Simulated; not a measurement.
# Pt2F4, PBE: a self-consistent calculation at fixed positions

Program: an electronic-structure code (development build), plane waves with its own PAW datasets. The cell is a known structure type with other elements put in, at an estimated volume. It was generated, and needn't be a real material.

## Input

Lengths are in Å, energies in eV and positions fractional. Keys for the starting density, mixing and convergence are left out.

```yaml
crystal:
  lattice:
    - [4.910404, 0.0, 0.0]
    - [0.0, 4.910404, 0.0]
    - [0.0, 0.0, 3.256636]
  atoms:
    - { symbol: Pt, position: [0.0, 0.0, 0.0] }
    - { symbol: Pt, position: [0.5, 0.5, 0.5] }
    - { symbol: F, position: [0.3012, 0.3012, 0.0] }
    - { symbol: F, position: [0.1988, 0.8012, 0.5] }
    - { symbol: F, position: [0.6988, 0.6988, 0.0] }
    - { symbol: F, position: [0.8012, 0.1988, 0.5] }
kpoints:
  mp_grid: { grid: [4, 4, 6], shift: [0.5, 0.5, 0.0] }
magnetization:
  spin_polarized: false
scf:
  occupations: { method: fermi_dirac }
  lower_state_search: "off"
hamiltonian:
  pseudopotentials: { kind: paw }
  xc: pbe
basis:
  ecutwfc: 420
```

## Result

- Free energy: -28271.3093 eV per cell, -4711.8849 eV per atom (its zero depends on the PAW datasets)
- Energy extrapolated to zero smearing: -28271.2531 eV per cell
- Valence electrons: 64
- k-points at the start of the run: 12
- Spin: not polarised

Electrons near each atom are the smooth valence density's integral over a sphere (radii in Å: Pt 1.40, F 0.96). The spheres may overlap, only waves up to 11 Å⁻¹ are summed, and the values aren't ionic charges.

| Atom | Electrons |
|---|---|
| Pt 1 | 16.94 |
| Pt 2 | 16.94 |
| F 3 | 6.71 |
| F 4 | 6.71 |
| F 5 | 6.71 |
| F 6 | 6.71 |

Long-wave Fourier components of the smooth valence density, as its integral over the cell times exp(-iG·r), in electrons:

| h k l | d, Å | Re | Im |
|---|---|---|---|
| 1 1 0 | 3.472 | 26.5 | 0.00 |
| 1 -1 0 | 3.472 | 26.5 | 0.00 |
| 0 1 1 | 2.714 | 13.3 | 0.00 |
| 0 1 -1 | 2.714 | 13.3 | 0.00 |
| 1 0 1 | 2.714 | 13.3 | 0.00 |
| 1 0 -1 | 2.714 | 13.3 | 0.00 |
| 0 2 0 | 2.455 | 2.36 | 0.00 |
| 2 0 0 | 2.455 | 2.36 | 0.00 |
| 1 1 1 | 2.375 | -16.6 | 0.00 |
| 1 1 -1 | 2.375 | -16.6 | 0.00 |
| 1 -1 1 | 2.375 | 16.6 | 0.00 |
| 1 -1 -1 | 2.375 | 16.6 | 0.00 |
| 1 2 0 | 2.196 | 9.92 | 0.00 |
| 1 -2 0 | 2.196 | -9.92 | 0.00 |

This state isn't known to be the ground state.
